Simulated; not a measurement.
# Se8Hg2Pd2Ag4, PBE: a self-consistent calculation at fixed positions

Program: an electronic-structure code (development build), plane waves with its own PAW datasets. The cell is a known structure type with other elements put in, then strained and with its atoms displaced. It was generated, and needn't be a real material.

## Input

Lengths are in Å, energies in eV and positions fractional. Keys for the starting density, mixing and convergence are left out.

```yaml
crystal:
  lattice:
    - [8.402306, 0.031336, -0.017711]
    - [0.027185, 7.060618, 0.053017]
    - [-0.014632, 0.05049, 6.84079]
  atoms:
    - { symbol: Se, position: [0.012498, 0.642828, 0.175947] }
    - { symbol: Se, position: [0.521161, 0.359935, 0.668118] }
    - { symbol: Hg, position: [0.021071, 0.614319, 0.545386] }
    - { symbol: Hg, position: [0.533279, 0.37019, 0.059941] }
    - { symbol: Se, position: [0.237628, 0.186683, 0.11651] }
    - { symbol: Se, position: [0.2548, 0.846058, 0.615099] }
    - { symbol: Se, position: [0.745388, 0.198277, 0.137] }
    - { symbol: Se, position: [0.754625, 0.817542, 0.651927] }
    - { symbol: Pd, position: [3.8e-05, 0.309344, 0.015385] }
    - { symbol: Pd, position: [0.497539, 0.651673, 0.546005] }
    - { symbol: Ag, position: [0.253119, 0.163084, 0.489778] }
    - { symbol: Ag, position: [0.253817, 0.829171, 0.998388] }
    - { symbol: Ag, position: [0.747612, 0.152662, 0.505684] }
    - { symbol: Ag, position: [0.759306, 0.88973, 0.984677] }
    - { symbol: Se, position: [0.015683, 0.321334, 0.635346] }
    - { symbol: Se, position: [0.525609, 0.695603, 0.196427] }
kpoints:
  mp_grid: { grid: [2, 3, 3], shift: [0.5, 0.5, 0.0] }
magnetization:
  spin_polarized: false
scf:
  occupations: { method: fermi_dirac }
  lower_state_search: "off"
hamiltonian:
  pseudopotentials: { kind: paw }
  xc: pbe
basis:
  ecutwfc: 420
```

## Result

- Free energy: -115684.1395 eV per cell, -7230.2587 eV per atom (its zero depends on the PAW datasets)
- Energy extrapolated to zero smearing: -115683.9362 eV per cell
- Valence electrons: 280
- k-points at the start of the run: 9
- Spin: not polarised

Electrons near each atom are the smooth valence density's integral over a sphere (radii in Å: Se 1.40, Hg 1.40, Pd 1.40, Ag 1.40). The spheres may overlap, only waves up to 11 Å⁻¹ are summed, and the values aren't ionic charges.

| Atom | Electrons |
|---|---|
| Se 1 | 14.92 |
| Se 2 | 15.14 |
| Hg 3 | 18.96 |
| Hg 4 | 18.87 |
| Se 5 | 15.10 |
| Se 6 | 15.12 |
| Se 7 | 15.49 |
| Se 8 | 15.11 |
| Pd 9 | 17.36 |
| Pd 10 | 17.45 |
| Ag 11 | 18.16 |
| Ag 12 | 17.98 |
| Ag 13 | 18.09 |
| Ag 14 | 18.14 |
| Se 15 | 15.44 |
| Se 16 | 15.02 |

Long-wave Fourier components of the smooth valence density, as its integral over the cell times exp(-iG·r), in electrons:

| h k l | d, Å | Re | Im |
|---|---|---|---|
| 1 0 0 | 8.402 | 1.20 | 2.89 |
| 0 1 0 | 7.060 | -5.82 | -7.08 |
| 0 0 1 | 6.840 | -4.40 | 0.45 |
| 1 1 0 | 5.426 | 6.93 | -6.36 |
| 1 -1 0 | 5.385 | -4.50 | 9.08 |
| 1 0 -1 | 5.316 | 1.23 | 3.26 |
| 1 0 1 | 5.293 | -1.56 | 10.4 |
| 0 1 1 | 4.950 | -2.25 | -4.53 |
| 0 1 -1 | 4.876 | 16.8 | -9.64 |
| 1 1 1 | 4.269 | 7.11 | 1.99 |
| 1 -1 -1 | 4.261 | 6.44 | -3.90 |
| 1 1 -1 | 4.233 | 10.8 | 3.49 |
| 1 -1 1 | 4.202 | 0.48 | 4.44 |
| 2 0 0 | 4.201 | -4.74 | -20.4 |

This state isn't known to be the ground state.
